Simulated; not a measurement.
# Sr2Ru4H8, a composed functional: a self-consistent calculation at fixed positions

Program: an electronic-structure code (development build), plane waves with its own PAW datasets. The cell is a known structure type with other elements put in, at an estimated volume. It was generated, and needn't be a real material.

## Input

Lengths are in Å, energies in eV and positions fractional. Keys for the starting density, mixing and convergence are left out.

```yaml
crystal:
  lattice:
    - [0.0, 5.699788, 0.0]
    - [5.699788, 0.0, 0.0]
    - [2.849894, 2.849894, -5.703971]
  atoms:
    - { symbol: Sr, position: [0.0, 0.0, 0.0] }
    - { symbol: Sr, position: [0.75, 0.25, 0.5] }
    - { symbol: Ru, position: [0.24, 0.24, 0.52] }
    - { symbol: Ru, position: [0.99, 0.49, 0.02] }
    - { symbol: Ru, position: [0.51, 0.01, 0.98] }
    - { symbol: Ru, position: [0.76, 0.76, 0.48] }
    - { symbol: H, position: [0.86, 0.7, 0.6] }
    - { symbol: H, position: [0.45, 0.79, 0.1] }
    - { symbol: H, position: [0.54, 0.7, 0.6] }
    - { symbol: H, position: [0.45, 0.11, 0.1] }
    - { symbol: H, position: [0.89, 0.55, 0.9] }
    - { symbol: H, position: [0.3, 0.14, 0.4] }
    - { symbol: H, position: [0.21, 0.55, 0.9] }
    - { symbol: H, position: [0.3, 0.46, 0.4] }
kpoints:
  mp_grid: { grid: [4, 4, 3], shift: [0.5, 0.5, 0.5] }
magnetization:
  spin_polarized: false
scf:
  occupations: { method: fermi_dirac }
  lower_state_search: "off"
hamiltonian:
  pseudopotentials: { kind: paw }
  xc:
    exchange: { pbe: { weight: 1.0, kappa: 1.237, mu: 0.2322 } }
    correlation: lyp
basis:
  ecutwfc: 420
```

## Result

- Free energy: -30764.2453 eV per cell, -2197.4461 eV per atom (its zero depends on the PAW datasets)
- Energy extrapolated to zero smearing: -30764.0596 eV per cell
- Valence electrons: 92
- k-points at the start of the run: 16
- Spin: not polarised

Electrons near each atom are the smooth valence density's integral over a sphere (radii in Å: Sr 1.40, Ru 1.40, H 0.66). The spheres may overlap, only waves up to 11 Å⁻¹ are summed, and the values aren't ionic charges.

| Atom | Electrons |
|---|---|
| Sr 1 | 8.38 |
| Sr 2 | 8.38 |
| Ru 3 | 16.24 |
| Ru 4 | 16.24 |
| Ru 5 | 16.24 |
| Ru 6 | 16.24 |
| H 7 | 1.43 |
| H 8 | 1.43 |
| H 9 | 1.43 |
| H 10 | 1.43 |
| H 11 | 1.43 |
| H 12 | 1.43 |
| H 13 | 1.43 |
| H 14 | 1.43 |

Long-wave Fourier components of the smooth valence density, as its integral over the cell times exp(-iG·r), in electrons:

| h k l | d, Å | Re | Im |
|---|---|---|---|
| 0 1 0 | 5.099 | 7.26 | -7.26 |
| 0 1 1 | 5.099 | 7.26 | 7.26 |
| 1 0 0 | 5.099 | 7.26 | 7.26 |
| 1 0 1 | 5.099 | 7.26 | -7.26 |
| 1 1 0 | 3.292 | -34.2 | 0.00 |
| 1 1 2 | 3.292 | -34.2 | 0.00 |
| 1 -1 1 | 3.292 | -34.2 | 0.00 |
| 1 -1 -1 | 3.292 | -34.2 | 0.00 |
| 0 1 2 | 3.163 | 2.63 | -2.63 |
| 0 1 -1 | 3.163 | 2.63 | 2.63 |
| 1 0 2 | 3.163 | 2.63 | 2.63 |
| 1 0 -1 | 3.163 | 2.63 | -2.63 |
| 0 0 2 | 2.852 | 46.7 | 0.00 |
| 0 2 1 | 2.850 | 47.7 | 0.00 |

This state isn't known to be the ground state.
